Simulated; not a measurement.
# NC2OBFH5, PBE0: a self-consistent calculation at fixed positions

Program: an electronic-structure code (development build), plane waves with its own PAW datasets. The system is an isolated atom, molecule or cluster in a periodic box.

## Input

Lengths are in Å, energies in eV and positions fractional. Keys for the starting density, mixing and convergence are left out.

```yaml
crystal:
  lattice:
    - [13.413475, 0.0, 0.0]
    - [0.0, 12.108964, 0.0]
    - [0.0, 0.0, 11.600357]
  atoms:
    - { symbol: "N", position: [0.579727718, 0.52687682, 0.481860974], spin: 0.1667 }
    - { symbol: C, position: [0.604580542, 0.417873546, 0.523405541], spin: 0.1667 }
    - { symbol: O, position: [0.612171906, 0.599990687, 0.560686811], spin: 0.1667 }
    - { symbol: B, position: [0.469451213, 0.534993777, 0.469477499], spin: 0.1667 }
    - { symbol: C, position: [0.365803918, 0.542182284, 0.46053782], spin: 0.1667 }
    - { symbol: F, position: [0.571368564, 0.403372981, 0.620504814], spin: 0.1667 }
    - { symbol: H, position: [0.682843398, 0.415530554, 0.528690491] }
    - { symbol: H, position: [0.580728671, 0.359373017, 0.466969301] }
    - { symbol: H, position: [0.674263217, 0.640626983, 0.537874289] }
    - { symbol: H, position: [0.333058878, 0.569847404, 0.379495186] }
    - { symbol: H, position: [0.317156602, 0.522638264, 0.528377598] }
kpoints:
  mp_grid: { grid: [1, 1, 1], shift: [0, 0, 0] }
magnetization:
  spin_polarized: true
scf:
  occupations: { method: fermi_dirac }
hamiltonian:
  pseudopotentials: { kind: paw }
  xc: pbe0
basis:
  ecutwfc: 420
total_charge: -1
```

## Result

- Free energy: -2493.6426 eV per cell, -226.6948 eV per atom (its zero depends on the PAW datasets)
- Valence electrons: 35
- k-points at the start of the run: 1
- Spin: collinear, with every site's spin moment under 0.01 μB

Electrons near each atom are the smooth valence density's integral over a sphere (radii in Å: N 1.02, C 1.06, O 0.95, B 1.15, F 0.96, H 0.66). The spheres may overlap, only waves up to 11 Å⁻¹ are summed, and the values aren't ionic charges.

| Atom | Electrons |
|---|---|
| N 1 | 5.68 |
| C 2 | 5.84 |
| O 3 | 6.04 |
| B 4 | 3.54 |
| C 5 | 4.47 |
| F 6 | 7.06 |
| H 7 | 0.96 |
| H 8 | 1.00 |
| H 9 | 0.96 |
| H 10 | 0.85 |
| H 11 | 0.90 |

Long-wave Fourier components of the smooth valence density, as its integral over the cell times exp(-iG·r), in electrons:

| h k l | d, Å | Re | Im |
|---|---|---|---|
| 1 0 0 | 13.414 | -26.0 | 8.60 |
| 0 1 0 | 12.109 | -29.0 | 0.23 |
| 0 0 1 | 11.600 | -30.1 | 5.16 |
| 1 1 0 | 8.988 | 24.0 | -5.75 |
| 1 -1 0 | 8.988 | 20.6 | -6.97 |
| 1 0 1 | 8.774 | 18.0 | -11.9 |
| 1 0 -1 | 8.774 | 27.9 | -2.89 |
| 0 1 1 | 8.377 | 27.8 | -4.71 |
| 0 1 -1 | 8.377 | 23.6 | 3.02 |
| 1 1 1 | 7.105 | -18.7 | 9.05 |
| 1 1 -1 | 7.105 | -23.1 | 2.22 |
| 1 -1 1 | 7.105 | -12.5 | 8.83 |
| 1 -1 -1 | 7.105 | -24.4 | 2.10 |
| 2 0 0 | 6.707 | 8.74 | -14.0 |

This state isn't known to be the ground state.
